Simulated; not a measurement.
# Nd2Rb2O4, r2SCAN: a self-consistent calculation at fixed positions

Program: an electronic-structure code (development build), plane waves with its own PAW datasets. The cell is strained, with displaced atoms. It was generated, and needn't be a real material.

## Input

Lengths are in Å, energies in eV and positions fractional. Keys for the starting density, mixing and convergence are left out.

```yaml
crystal:
  lattice:
    - [5.534404, 3.1697, -0.038245]
    - [-1.882752, 3.235431, -0.00843]
    - [-0.007769, -2.178902, 6.684482]
  atoms:
    - { symbol: Nd, position: [0.258138, 0.761416, 0.51534], spin: 3.0 }
    - { symbol: Nd, position: [0.758105, 0.234207, 0.505892], spin: 3.0 }
    - { symbol: Rb, position: [0.023402, 0.036528, 0.009813] }
    - { symbol: Rb, position: [0.478798, 0.50205, 0.966233] }
    - { symbol: O, position: [0.096322, 0.341097, 0.679848] }
    - { symbol: O, position: [0.60439, 0.824141, 0.66268] }
    - { symbol: O, position: [0.403719, 0.172154, 0.317851] }
    - { symbol: O, position: [0.872632, 0.639963, 0.349384] }
kpoints:
  mp_grid: { grid: [3, 5, 3], shift: [0.5, 0.5, 0.0] }
magnetization:
  spin_polarized: true
scf:
  occupations: { method: fermi_dirac }
hamiltonian:
  pseudopotentials: { kind: paw }
  xc: r2scan
basis:
  ecutwfc: 500
```

## Result

- Free energy: -23532.4389 eV per cell, -2941.5549 eV per atom (its zero depends on the PAW datasets)
- Energy extrapolated to zero smearing: -23532.4370 eV per cell
- Valence electrons: 70
- k-points at the start of the run: 23
- Spin: collinear
- Total spin moment of the cell: about 6.0 μB

Electrons near each atom are the smooth valence density's integral over a sphere (radii in Å: Nd 1.40, Rb 1.40, O 0.95). The spheres may overlap, only waves up to 11 Å⁻¹ are summed, and the values aren't ionic charges. The spin moments are the program's own, from other spheres that don't overlap.

| Atom | Electrons | Spin moment, μB |
|---|---|---|
| Nd 1 | 11.50 | 2.91 |
| Nd 2 | 11.62 | 2.88 |
| Rb 3 | 7.48 | 0.00 |
| Rb 4 | 7.49 | 0.00 |
| O 5 | 5.67 | -0.04 |
| O 6 | 5.68 | -0.04 |
| O 7 | 5.61 | -0.04 |
| O 8 | 5.66 | -0.04 |

Long-wave Fourier components of the smooth valence density, as its integral over the cell times exp(-iG·r), in electrons:

| h k l | d, Å | Re | Im |
|---|---|---|---|
| 0 0 1 | 6.673 | -20.0 | 2.79 |
| 1 0 0 | 6.286 | -0.61 | -0.88 |
| 1 0 -1 | 5.018 | -0.97 | -3.03 |
| 1 0 1 | 4.233 | 1.03 | -3.30 |
| 0 1 -1 | 3.608 | 0.99 | -0.68 |
| 0 1 0 | 3.600 | -0.10 | -1.41 |
| 0 0 2 | 3.337 | 13.4 | -0.44 |
| 1 -1 0 | 3.198 | -2.93 | 1.93 |
| 1 1 -1 | 3.183 | -2.31 | -1.54 |
| 1 0 -2 | 3.178 | 2.50 | 1.79 |
| 2 0 0 | 3.143 | -0.80 | 1.44 |
| 1 -1 1 | 3.079 | 4.49 | 0.06 |
| 1 1 0 | 3.055 | 4.25 | -2.87 |
| 2 0 -1 | 3.049 | 4.29 | -2.67 |

This state isn't known to be the ground state. An open f shell has many self-consistent states, and a run often ends in a higher one.
